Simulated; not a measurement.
# Au2Yb2Sb2, a composed functional: a self-consistent calculation at fixed positions

Program: an electronic-structure code (development build), plane waves with its own PAW datasets. The cell is strained, with displaced atoms. It was generated, and needn't be a real material.

## Input

Lengths are in Å, energies in eV and positions fractional. Keys for the starting density, mixing and convergence are left out.

```yaml
crystal:
  lattice:
    - [4.523535, 0.007386, -0.028709]
    - [-2.255372, 4.124607, -0.06331]
    - [-0.047847, -0.149462, 7.826593]
  atoms:
    - { symbol: Au, position: [0.354719, 0.680931, 0.036976] }
    - { symbol: Au, position: [0.669119, 0.323731, 0.535889] }
    - { symbol: Yb, position: [0.992067, 0.002729, 0.255231] }
    - { symbol: Yb, position: [0.041931, 0.015355, 0.745075] }
    - { symbol: Sb, position: [0.335257, 0.64314, 0.45622] }
    - { symbol: Sb, position: [0.671678, 0.328072, 0.96903] }
kpoints:
  mp_grid: { grid: [3, 3, 1], shift: [0, 0, 0] }
magnetization:
  spin_polarized: false
scf:
  occupations: { method: fermi_dirac }
hamiltonian:
  pseudopotentials: { kind: paw }
  xc:
    exchange: hjs_pbesol
    correlation: pbesol
    exx: { coeff: 0.169, omega: 0.213 }
basis:
  ecutwfc: 420
```

## Result

The hybrid ran on the mesh above. Its free energy and density were then corrected to a 5×4×3 mesh, by adding the change that a PBEsol run showed between the two meshes.

- Free energy: -66315.1064 eV per cell, -11052.5177 eV per atom (its zero depends on the PAW datasets)
- Valence electrons: 116
- k-points at the start of the run: 5
- Spin: not polarised

Electrons near each atom are the smooth valence density's integral over a sphere (radii in Å: Au 1.40, Yb 1.40, Sb 1.40). The spheres may overlap, only waves up to 11 Å⁻¹ are summed, and the values aren't ionic charges.

| Atom | Electrons |
|---|---|
| Au 1 | 17.94 |
| Au 2 | 17.94 |
| Yb 3 | 22.10 |
| Yb 4 | 22.08 |
| Sb 5 | 13.25 |
| Sb 6 | 13.24 |

Long-wave Fourier components of the smooth valence density, as the integral over the cell of the density times exp(-iG·r), in electrons:

| h k l | d, Å | Re | Im |
|---|---|---|---|
| 0 0 1 | 7.822 | -1.19 | -1.19 |
| 0 1 0 | 4.126 | 13.5 | -3.12 |
| 1 0 0 | 3.971 | 10.7 | -2.58 |
| 1 -1 0 | 3.962 | 13.0 | 0.13 |
| 0 0 2 | 3.911 | 6.84 | -2.75 |
| 0 1 -1 | 3.708 | -10.5 | 6.67 |
| 0 1 1 | 3.594 | 11.5 | 7.90 |
| 1 0 -1 | 3.583 | 1.08 | -4.77 |
| 1 -1 1 | 3.545 | 11.8 | 4.42 |
| 1 -1 -1 | 3.524 | -15.4 | 5.59 |
| 1 0 1 | 3.500 | -5.94 | -4.13 |
| 0 1 -2 | 2.894 | -48.8 | 0.60 |
| 1 0 -2 | 2.828 | -50.4 | 3.25 |
| 1 -1 2 | 2.793 | -49.4 | 4.02 |

This state isn't known to be the ground state.
